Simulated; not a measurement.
# RbCdO6N3, r2SCAN +U: a self-consistent calculation at fixed positions

Program: an electronic-structure code (development build), plane waves with its own PAW datasets. The cell is a known structure type with other elements put in, at an estimated volume. It was generated, and needn't be a real material.

## Input

Lengths are in Å, energies in eV and positions fractional. Keys for the starting density, mixing and convergence are left out.

```yaml
crystal:
  lattice:
    - [3.905155, 2.254643, 3.131688]
    - [-3.905155, 2.254643, 3.131688]
    - [0.0, -4.509286, 3.131688]
  atoms:
    - { symbol: Rb, position: [0.6396, 0.6395, 0.6396] }
    - { symbol: Cd, position: [0.1096, 0.1095, 0.1096] }
    - { symbol: O, position: [0.9275, 0.1641, 0.6814] }
    - { symbol: O, position: [0.6814, 0.9275, 0.1641] }
    - { symbol: O, position: [0.1641, 0.6814, 0.9275] }
    - { symbol: "N", position: [0.1245, 0.1745, 0.5631] }
    - { symbol: "N", position: [0.5631, 0.1245, 0.1745] }
    - { symbol: "N", position: [0.1745, 0.5631, 0.1245] }
    - { symbol: O, position: [0.3232, 0.1657, 0.6846] }
    - { symbol: O, position: [0.6846, 0.3232, 0.1657] }
    - { symbol: O, position: [0.1657, 0.6846, 0.3232] }
kpoints:
  mp_grid: { grid: [4, 4, 4], shift: [0.0, 0.0, 0.0] }
magnetization:
  spin_polarized: false
scf:
  occupations: { method: fermi_dirac }
  lower_state_search: "off"
hamiltonian:
  pseudopotentials: { kind: paw }
  xc: r2scan
  hubbard:
    projectors: all-electron-ortho-atomic
    sites:
      - { species: Cd, l: d, u_eff: 4.27 }
      - { species: O, l: p, u_eff: 1.73 }
basis:
  ecutwfc: 500
```

## Result

- Free energy: -16099.0521 eV per cell, -1463.5502 eV per atom (its zero depends on the PAW datasets)
- Energy extrapolated to zero smearing: -16099.0521 eV per cell
- Valence electrons: 80
- k-points at the start of the run: 36
- Spin: not polarised

Electrons near each atom are the smooth valence density's integral over a sphere (radii in Å: Rb 1.40, Cd 1.40, O 0.95, N 1.02). The spheres may overlap, only waves up to 11 Å⁻¹ are summed, and the values aren't ionic charges.

| Atom | Electrons |
|---|---|
| Rb 1 | 7.43 |
| Cd 2 | 18.41 |
| O 3 | 5.93 |
| O 4 | 5.93 |
| O 5 | 5.93 |
| N 6 | 5.85 |
| N 7 | 5.85 |
| N 8 | 5.85 |
| O 9 | 5.91 |
| O 10 | 5.91 |
| O 11 | 5.91 |

Eigenvalues of the Hubbard occupation matrices (for one spin):

- Cd 2 4d: 1.00 1.00 1.00 1.00 1.00
- O 3 2p: 0.63 0.76 0.94
- O 4 2p: 0.63 0.76 0.94
- O 5 2p: 0.63 0.76 0.94
- O 9 2p: 0.63 0.75 0.94
- O 10 2p: 0.63 0.75 0.94
- O 11 2p: 0.63 0.75 0.94

Long-wave Fourier components of the smooth valence density, as the integral over the cell of the density times exp(-iG·r), in electrons:

| h k l | d, Å | Re | Im |
|---|---|---|---|
| 0 0 1 | 5.489 | 13.6 | -12.9 |
| 0 1 0 | 5.489 | 13.6 | -12.9 |
| 1 0 0 | 5.489 | 13.6 | -12.9 |
| 0 1 -1 | 3.905 | 8.41 | 2.99 |
| 1 0 -1 | 3.905 | 8.41 | -2.98 |
| 1 -1 0 | 3.905 | 8.41 | 2.97 |
| 1 1 0 | 3.858 | 5.15 | -8.93 |
| 0 1 1 | 3.858 | 5.15 | -8.93 |
| 1 0 1 | 3.858 | 5.14 | -8.93 |
| 1 1 -1 | 3.182 | -2.51 | 7.00 |
| 1 -1 1 | 3.182 | -2.51 | 6.99 |
| 1 -1 -1 | 3.182 | -2.51 | -7.00 |
| 1 1 1 | 3.132 | 11.3 | -1.27 |
| 0 0 2 | 2.745 | -7.30 | -29.8 |

This state isn't known to be the ground state.
